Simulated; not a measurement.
# Au3In3Pt3, r2SCAN: a self-consistent calculation at fixed positions

Program: an electronic-structure code (development build), plane waves with its own PAW datasets. The cell is a known structure type with other elements put in, at an estimated volume. It was generated, and needn't be a real material.

## Input

Lengths are in Å, energies in eV and positions fractional. Keys for the starting density, mixing and convergence are left out.

```yaml
crystal:
  lattice:
    - [3.598474, 6.232739, 0.0]
    - [-3.598474, 6.232739, 0.0]
    - [0.0, 0.0, 3.845085]
  atoms:
    - { symbol: Au, position: [0.0, 0.0, 0.5] }
    - { symbol: Au, position: [0.3333, 0.3334, 0.0] }
    - { symbol: Au, position: [0.6667, 0.6666, 0.0] }
    - { symbol: In, position: [0.245, 0.755, 0.0] }
    - { symbol: In, position: [0.755, 0.0, 0.0] }
    - { symbol: In, position: [0.0, 0.245, 0.0] }
    - { symbol: Pt, position: [0.585, 0.415, 0.5] }
    - { symbol: Pt, position: [0.415, 0.0, 0.5] }
    - { symbol: Pt, position: [0.0, 0.585, 0.5] }
kpoints:
  mp_grid: { grid: [3, 3, 5], shift: [0.0, 0.0, 0.0] }
magnetization:
  spin_polarized: false
scf:
  occupations: { method: gaussian, width: 0.0766 }
  lower_state_search: "off"
hamiltonian:
  pseudopotentials: { kind: paw }
  xc: r2scan
basis:
  ecutwfc: 500
```

## Result

- Free energy: -93935.9133 eV per cell, -10437.3237 eV per atom (its zero depends on the PAW datasets)
- Energy extrapolated to zero smearing: -93935.9070 eV per cell
- Valence electrons: 150
- k-points at the start of the run: 12
- Spin: not polarised

Electrons near each atom are the smooth valence density's integral over a sphere (radii in Å: Au 1.40, In 1.40, Pt 1.40). The spheres may overlap, only waves up to 11 Å⁻¹ are summed, and the values aren't ionic charges.

| Atom | Electrons |
|---|---|
| Au 1 | 18.26 |
| Au 2 | 17.90 |
| Au 3 | 17.90 |
| In 4 | 11.56 |
| In 5 | 11.56 |
| In 6 | 11.56 |
| Pt 7 | 16.79 |
| Pt 8 | 16.79 |
| Pt 9 | 16.79 |

Long-wave Fourier components of the smooth valence density, as its integral over the cell times exp(-iG·r), in electrons:

| h k l | d, Å | Re | Im |
|---|---|---|---|
| 0 1 0 | 6.233 | 0.31 | 0.00 |
| 1 0 0 | 6.233 | 0.33 | 0.00 |
| 1 1 0 | 6.233 | 0.33 | 0.00 |
| 0 0 1 | 3.845 | 1.63 | 0.00 |
| 1 -1 0 | 3.599 | 16.6 | -7.13 |
| 1 2 0 | 3.599 | 16.6 | -7.13 |
| 2 1 0 | 3.599 | 16.6 | 7.13 |
| 0 1 1 | 3.272 | -8.08 | 0.00 |
| 0 1 -1 | 3.272 | -8.08 | 0.00 |
| 1 0 1 | 3.272 | -8.06 | 0.00 |
| 1 0 -1 | 3.272 | -8.06 | 0.00 |
| 1 1 1 | 3.272 | -8.06 | 0.00 |
| 1 1 -1 | 3.272 | -8.06 | 0.00 |
| 0 2 0 | 3.116 | 14.4 | 0.00 |

This state isn't known to be the ground state.
